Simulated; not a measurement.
# RbDyCs2F6, PBE: a self-consistent calculation at fixed positions

Program: an electronic-structure code (development build), plane waves with its own PAW datasets. The cell is strained, with displaced atoms. It was generated, and needn't be a real material.

## Input

Lengths are in Å, energies in eV and positions fractional. Keys for the starting density, mixing and convergence are left out.

```yaml
crystal:
  lattice:
    - [-0.034535, 4.711524, 4.608851]
    - [4.650315, -0.109956, 4.684273]
    - [4.643614, 4.780244, -0.103255]
  atoms:
    - { symbol: Rb, position: [0.512574, 0.493028, 0.496861] }
    - { symbol: Dy, position: [0.00164, 0.991453, 0.005884] }
    - { symbol: Cs, position: [0.252126, 0.247047, 0.255638] }
    - { symbol: Cs, position: [0.74601, 0.75536, 0.757883] }
    - { symbol: F, position: [0.771025, 0.230319, 0.228514] }
    - { symbol: F, position: [0.216898, 0.766691, 0.219759] }
    - { symbol: F, position: [0.229595, 0.770895, 0.775238] }
    - { symbol: F, position: [0.780471, 0.219936, 0.773362] }
    - { symbol: F, position: [0.222453, 0.218036, 0.771446] }
    - { symbol: F, position: [0.785235, 0.765105, 0.215174] }
kpoints:
  mp_grid: { grid: [4, 3, 3], shift: [0.5, 0.5, 0.5] }
magnetization:
  spin_polarized: false
scf:
  occupations: { method: fermi_dirac }
  lower_state_search: "off"
hamiltonian:
  pseudopotentials: { kind: paw }
  xc: pbe
basis:
  ecutwfc: 420
```

## Result

- Free energy: -30075.2142 eV per cell, -3007.5214 eV per atom (its zero depends on the PAW datasets)
- Energy extrapolated to zero smearing: -30074.7988 eV per cell
- Valence electrons: 89
- k-points at the start of the run: 18
- Spin: not polarised

Electrons near each atom are the smooth valence density's integral over a sphere (radii in Å: Rb 1.40, Dy 1.40, Cs 1.40, F 0.96). The spheres may overlap, only waves up to 11 Å⁻¹ are summed, and the values aren't ionic charges.

| Atom | Electrons |
|---|---|
| Rb 1 | 7.55 |
| Dy 2 | 18.31 |
| Cs 3 | 6.68 |
| Cs 4 | 6.68 |
| F 5 | 6.72 |
| F 6 | 6.73 |
| F 7 | 6.73 |
| F 8 | 6.71 |
| F 9 | 6.72 |
| F 10 | 6.73 |

Long-wave Fourier components of the smooth valence density, as its integral over the cell times exp(-iG·r), in electrons:

| h k l | d, Å | Re | Im |
|---|---|---|---|
| 0 1 0 | 5.522 | 15.8 | 0.74 |
| 0 0 1 | 5.512 | 16.5 | -0.60 |
| 1 0 0 | 5.409 | 16.6 | 0.33 |
| 1 1 1 | 5.356 | 16.7 | 0.56 |
| 1 0 1 | 4.798 | 25.2 | -1.02 |
| 1 1 0 | 4.696 | 25.0 | 0.71 |
| 0 1 1 | 4.664 | 24.6 | 3.47 |
| 0 1 -1 | 3.421 | 15.5 | 1.36 |
| 1 -1 0 | 3.359 | 15.0 | -1.90 |
| 1 1 2 | 3.330 | 15.2 | -0.38 |
| 1 0 -1 | 3.319 | 15.0 | 0.70 |
| 1 2 1 | 3.299 | 14.6 | 0.76 |
| 2 1 1 | 3.295 | 15.4 | -2.35 |
| 1 -1 1 | 2.916 | 5.27 | -0.83 |

This state isn't known to be the ground state.
